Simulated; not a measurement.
# Ba4Ge2B2N2, a composed functional: a self-consistent calculation at fixed positions

Program: an electronic-structure code (development build), plane waves with its own PAW datasets. The cell is a known structure type with other elements put in, at an estimated volume. It was generated, and needn't be a real material.

## Input

Lengths are in Å, energies in eV and positions fractional. Keys for the starting density, mixing and convergence are left out.

```yaml
crystal:
  lattice:
    - [6.99007, 0.0, 0.0]
    - [0.0, 4.059621, 0.0]
    - [-2.90475, 0.0, 8.498609]
  atoms:
    - { symbol: Ba, position: [0.7962, 0.25, 0.0384] }
    - { symbol: Ba, position: [0.2038, 0.75, 0.9616] }
    - { symbol: Ba, position: [0.8108, 0.25, 0.6173] }
    - { symbol: Ba, position: [0.1892, 0.75, 0.3827] }
    - { symbol: Ge, position: [0.3403, 0.25, 0.7034] }
    - { symbol: Ge, position: [0.6597, 0.75, 0.2966] }
    - { symbol: B, position: [0.4609, 0.25, 0.2464] }
    - { symbol: B, position: [0.5391, 0.75, 0.7536] }
    - { symbol: "N", position: [0.185, 0.25, 0.174] }
    - { symbol: "N", position: [0.815, 0.75, 0.826] }
kpoints:
  mp_grid: { grid: [3, 5, 2], shift: [0.0, 0.5, 0.5] }
magnetization:
  spin_polarized: false
scf:
  occupations: { method: fermi_dirac }
  lower_state_search: "off"
hamiltonian:
  pseudopotentials: { kind: paw }
  xc: { exchange: r2scan, correlation: pbesol }
basis:
  ecutwfc: 500
```

## Result

- Free energy: -33605.5311 eV per cell, -3360.5531 eV per atom (its zero depends on the PAW datasets)
- Energy extrapolated to zero smearing: -33605.5253 eV per cell
- Valence electrons: 84
- k-points at the start of the run: 9
- Spin: not polarised

Electrons near each atom are the smooth valence density's integral over a sphere (radii in Å: Ba 1.40, Ge 1.40, B 1.15, N 1.02). The spheres may overlap, only waves up to 11 Å⁻¹ are summed, and the values aren't ionic charges.

| Atom | Electrons |
|---|---|
| Ba 1 | 7.44 |
| Ba 2 | 7.44 |
| Ba 3 | 7.40 |
| Ba 4 | 7.40 |
| Ge 5 | 12.91 |
| Ge 6 | 12.91 |
| B 7 | 2.41 |
| B 8 | 2.41 |
| N 9 | 4.76 |
| N 10 | 4.76 |

Long-wave Fourier components of the smooth valence density, as its integral over the cell times exp(-iG·r), in electrons:

| h k l | d, Å | Re | Im |
|---|---|---|---|
| 0 0 1 | 8.499 | 0.88 | 0.00 |
| 1 0 0 | 6.614 | -4.96 | 0.00 |
| 1 0 -1 | 6.300 | -0.07 | 0.00 |
| 1 0 1 | 4.554 | 11.4 | 0.00 |
| 1 0 -2 | 4.255 | 17.4 | 0.00 |
| 0 0 2 | 4.249 | -17.2 | 0.00 |
| 0 1 1 | 3.663 | 14.3 | 0.00 |
| 0 1 -1 | 3.663 | -14.3 | 0.00 |
| 2 0 -1 | 3.487 | 22.8 | 0.00 |
| 1 1 0 | 3.460 | -9.43 | 0.00 |
| 1 -1 0 | 3.460 | 9.43 | 0.00 |
| 1 1 -1 | 3.413 | 12.9 | 0.00 |
| 1 -1 -1 | 3.413 | -12.9 | 0.00 |
| 2 0 0 | 3.307 | -24.0 | 0.00 |

This state isn't known to be the ground state.
